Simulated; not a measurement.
# CaAuBiSrCd2Sb2, PBE: a self-consistent calculation at fixed positions

Program: an electronic-structure code (development build), plane waves with its own PAW datasets. The cell is a stack of two films. It was generated, and needn't be a real material.

## Input

Lengths are in Å, energies in eV and positions fractional. Keys for the starting density, mixing and convergence are left out.

```yaml
crystal:
  lattice:
    - [4.780165, 0.006078, 0.011648]
    - [0.009335, 7.32052, -0.018508]
    - [0.018099, -0.018724, 7.391492]
  atoms:
    - { symbol: Ca, position: [0.66921, 0.105718, 0.16768] }
    - { symbol: Au, position: [0.184599, 0.325356, 0.169667] }
    - { symbol: Bi, position: [0.673826, 0.571569, 0.156159] }
    - { symbol: Sr, position: [0.903227, 0.75832, 0.679713] }
    - { symbol: Cd, position: [0.480052, 0.352084, 0.868574] }
    - { symbol: Cd, position: [0.480901, 0.154943, 0.468049] }
    - { symbol: Sb, position: [0.421696, 0.982962, 0.89725] }
    - { symbol: Sb, position: [0.483716, 0.503423, 0.481731] }
kpoints:
  mp_grid: { grid: [4, 3, 3], shift: [0.5, 0.5, 0.5] }
magnetization:
  spin_polarized: false
scf:
  occupations: { method: cold, width: 0.0782 }
  lower_state_search: "off"
hamiltonian:
  pseudopotentials: { kind: paw }
  xc: pbe
basis:
  ecutwfc: 420
```

## Result

- Free energy: -60382.8310 eV per cell, -7547.8539 eV per atom (its zero depends on the PAW datasets)
- Energy extrapolated to zero smearing: -60382.8313 eV per cell
- Valence electrons: 124
- k-points at the start of the run: 18
- Spin: not polarised

Electrons near each atom are the smooth valence density's integral over a sphere (radii in Å: Ca 1.40, Au 1.40, Bi 1.40, Sr 1.40, Cd 1.40, Sb 1.40). The spheres may overlap, only waves up to 11 Å⁻¹ are summed, and the values aren't ionic charges.

| Atom | Electrons |
|---|---|
| Ca 1 | 8.87 |
| Au 2 | 17.91 |
| Bi 3 | 12.95 |
| Sr 4 | 8.00 |
| Cd 5 | 18.85 |
| Cd 6 | 18.91 |
| Sb 7 | 13.27 |
| Sb 8 | 13.32 |

Long-wave Fourier components of the smooth valence density, as its integral over the cell times exp(-iG·r), in electrons:

| h k l | d, Å | Re | Im |
|---|---|---|---|
| 0 0 1 | 7.391 | 8.39 | -9.80 |
| 0 1 0 | 7.320 | -13.2 | -35.2 |
| 0 1 -1 | 5.215 | 11.6 | -13.7 |
| 0 1 1 | 5.188 | -13.4 | 5.35 |
| 1 0 0 | 4.780 | -52.8 | -4.65 |
| 1 0 1 | 4.023 | 6.27 | -9.01 |
| 1 1 0 | 4.007 | -16.9 | 22.8 |
| 1 0 -1 | 4.005 | 2.14 | 4.29 |
| 1 -1 0 | 3.998 | 18.7 | -25.1 |
| 0 0 2 | 3.696 | 7.95 | 2.87 |
| 0 2 0 | 3.660 | 4.48 | 0.01 |
| 1 -1 1 | 3.526 | 18.2 | 3.16 |
| 1 1 1 | 3.525 | -16.0 | -1.80 |
| 1 1 -1 | 3.521 | 2.73 | -20.2 |

This state isn't known to be the ground state.
